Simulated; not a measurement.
# Hg2La2Cs2Se5, PBE: a self-consistent calculation at fixed positions

Program: an electronic-structure code (development build), plane waves with its own PAW datasets. The cell is a crystal's, with a point defect. It was generated, and needn't be a real material.

## Input

Lengths are in Å, energies in eV and positions fractional. Keys for the starting density, mixing and convergence are left out.

```yaml
crystal:
  lattice:
    - [4.541994, -0.001906, 0.021742]
    - [2.274403, -7.682535, 0.035595]
    - [-0.056355, 0.035858, -11.196077]
  atoms:
    - { symbol: Hg, position: [0.453082, 0.089489, 0.749459] }
    - { symbol: Hg, position: [0.558384, 0.907418, 0.255104] }
    - { symbol: La, position: [0.011774, 0.001747, 0.000834] }
    - { symbol: La, position: [0.00072, 0.995917, 0.500452] }
    - { symbol: Cs, position: [0.745966, 0.51495, 0.749792] }
    - { symbol: Cs, position: [0.262941, 0.480464, 0.247419] }
    - { symbol: Se, position: [0.379923, 0.248208, 0.950466] }
    - { symbol: Se, position: [0.616547, 0.745947, 0.44805] }
    - { symbol: Se, position: [0.621774, 0.754155, 0.054798] }
    - { symbol: Se, position: [0.061774, 0.879607, 0.747537] }
    - { symbol: Se, position: [0.935723, 0.128275, 0.251158] }
kpoints:
  mp_grid: { grid: [4, 3, 2], shift: [0.5, 0.5, 0.5] }
magnetization:
  spin_polarized: false
scf:
  occupations: { method: fermi_dirac, width: 0.1121 }
  lower_state_search: "off"
hamiltonian:
  pseudopotentials: { kind: paw }
  xc: pbe
total_charge: 2
basis:
  ecutwfc: 420
```

## Result

- Free energy: -78841.3323 eV per cell, -7167.3938 eV per atom (its zero depends on the PAW datasets)
- Energy extrapolated to zero smearing: -78841.2649 eV per cell
- Valence electrons: 158
- k-points at the start of the run: 12
- Spin: not polarised

Electrons near each atom are the smooth valence density's integral over a sphere (radii in Å: Hg 1.40, La 1.40, Cs 1.40, Se 1.40). The spheres may overlap, only waves up to 11 Å⁻¹ are summed, and the values aren't ionic charges.

| Atom | Electrons |
|---|---|
| Hg 1 | 18.54 |
| Hg 2 | 18.63 |
| La 3 | 8.13 |
| La 4 | 8.10 |
| Cs 5 | 6.66 |
| Cs 6 | 6.67 |
| Se 7 | 14.96 |
| Se 8 | 14.99 |
| Se 9 | 14.98 |
| Se 10 | 14.96 |
| Se 11 | 14.98 |

Long-wave Fourier components of the smooth valence density, as its integral over the cell times exp(-iG·r), in electrons:

| h k l | d, Å | Re | Im |
|---|---|---|---|
| 0 0 1 | 11.195 | 14.0 | -5.58 |
| 0 1 0 | 7.681 | 55.8 | 14.9 |
| 0 1 -1 | 6.353 | -11.3 | -15.5 |
| 0 1 1 | 6.315 | 11.3 | -14.1 |
| 0 0 2 | 5.598 | -26.0 | 8.36 |
| 0 1 -2 | 4.538 | -30.0 | 10.5 |
| 0 1 2 | 4.510 | -13.7 | 11.1 |
| 1 1 0 | 4.356 | -20.9 | -9.81 |
| 1 0 0 | 4.354 | -22.0 | 9.68 |
| 1 1 -1 | 4.075 | 7.47 | 5.86 |
| 1 0 -1 | 4.069 | -27.0 | -11.9 |
| 1 0 1 | 4.048 | 10.3 | -5.47 |
| 1 1 1 | 4.045 | -25.3 | 12.2 |
| 0 2 0 | 3.841 | -4.91 | 0.47 |

This state isn't known to be the ground state.
